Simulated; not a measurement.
# NdIr2Ge2, PBE: a self-consistent calculation at fixed positions

Program: an electronic-structure code (development build), plane waves with its own PAW datasets. The cell is a known structure type with other elements put in, then strained and with its atoms displaced. It was generated, and needn't be a real material.

## Input

Lengths are in Å, energies in eV and positions fractional. Keys for the starting density, mixing and convergence are left out.

```yaml
crystal:
  lattice:
    - [0.025655, 4.310811, 0.021256]
    - [4.231045, 0.025655, 0.015357]
    - [2.109189, 2.141713, -5.225001]
  atoms:
    - { symbol: Nd, position: [0.9987, 0.009761, 0.995217] }
    - { symbol: Ir, position: [0.767628, 0.240208, 0.494068] }
    - { symbol: Ir, position: [0.245224, 0.7619, 0.502881] }
    - { symbol: Ge, position: [0.372298, 0.380013, 0.242704] }
    - { symbol: Ge, position: [0.624722, 0.615339, 0.758917] }
kpoints:
  mp_grid: { grid: [5, 5, 4], shift: [0.5, 0.5, 0.5] }
magnetization:
  spin_polarized: false
scf:
  occupations: { method: fermi_dirac }
  lower_state_search: "off"
hamiltonian:
  pseudopotentials: { kind: paw }
  xc: pbe
basis:
  ecutwfc: 420
```

## Result

- Free energy: -39793.5331 eV per cell, -7958.7066 eV per atom (its zero depends on the PAW datasets)
- Energy extrapolated to zero smearing: -39793.2181 eV per cell
- Valence electrons: 76
- k-points at the start of the run: 50
- Spin: not polarised

Electrons near each atom are the smooth valence density's integral over a sphere (radii in Å: Nd 1.40, Ir 1.40, Ge 1.40). The spheres may overlap, only waves up to 11 Å⁻¹ are summed, and the values aren't ionic charges.

| Atom | Electrons |
|---|---|
| Nd 1 | 11.46 |
| Ir 2 | 16.02 |
| Ir 3 | 16.01 |
| Ge 4 | 13.35 |
| Ge 5 | 13.32 |

Long-wave Fourier components of the smooth valence density, as its integral over the cell times exp(-iG·r), in electrons:

| h k l | d, Å | Re | Im |
|---|---|---|---|
| 0 0 1 | 5.243 | -16.5 | 0.04 |
| 1 0 0 | 4.001 | -5.02 | -0.14 |
| 1 0 1 | 3.973 | -8.88 | 0.30 |
| 0 1 0 | 3.933 | -5.95 | -0.79 |
| 0 1 1 | 3.914 | -9.38 | -0.43 |
| 1 1 1 | 3.038 | 5.88 | 0.98 |
| 1 -1 0 | 3.002 | 6.03 | 1.03 |
| 1 0 -1 | 2.728 | 16.3 | 0.14 |
| 0 1 -1 | 2.704 | 16.4 | -0.28 |
| 1 0 2 | 2.702 | 17.2 | 0.37 |
| 0 1 2 | 2.685 | 19.8 | 0.07 |
| 1 1 0 | 2.642 | 23.4 | -1.09 |
| 0 0 2 | 2.622 | 4.53 | 0.83 |
| 1 1 2 | 2.615 | 23.5 | -0.43 |

This state isn't known to be the ground state.
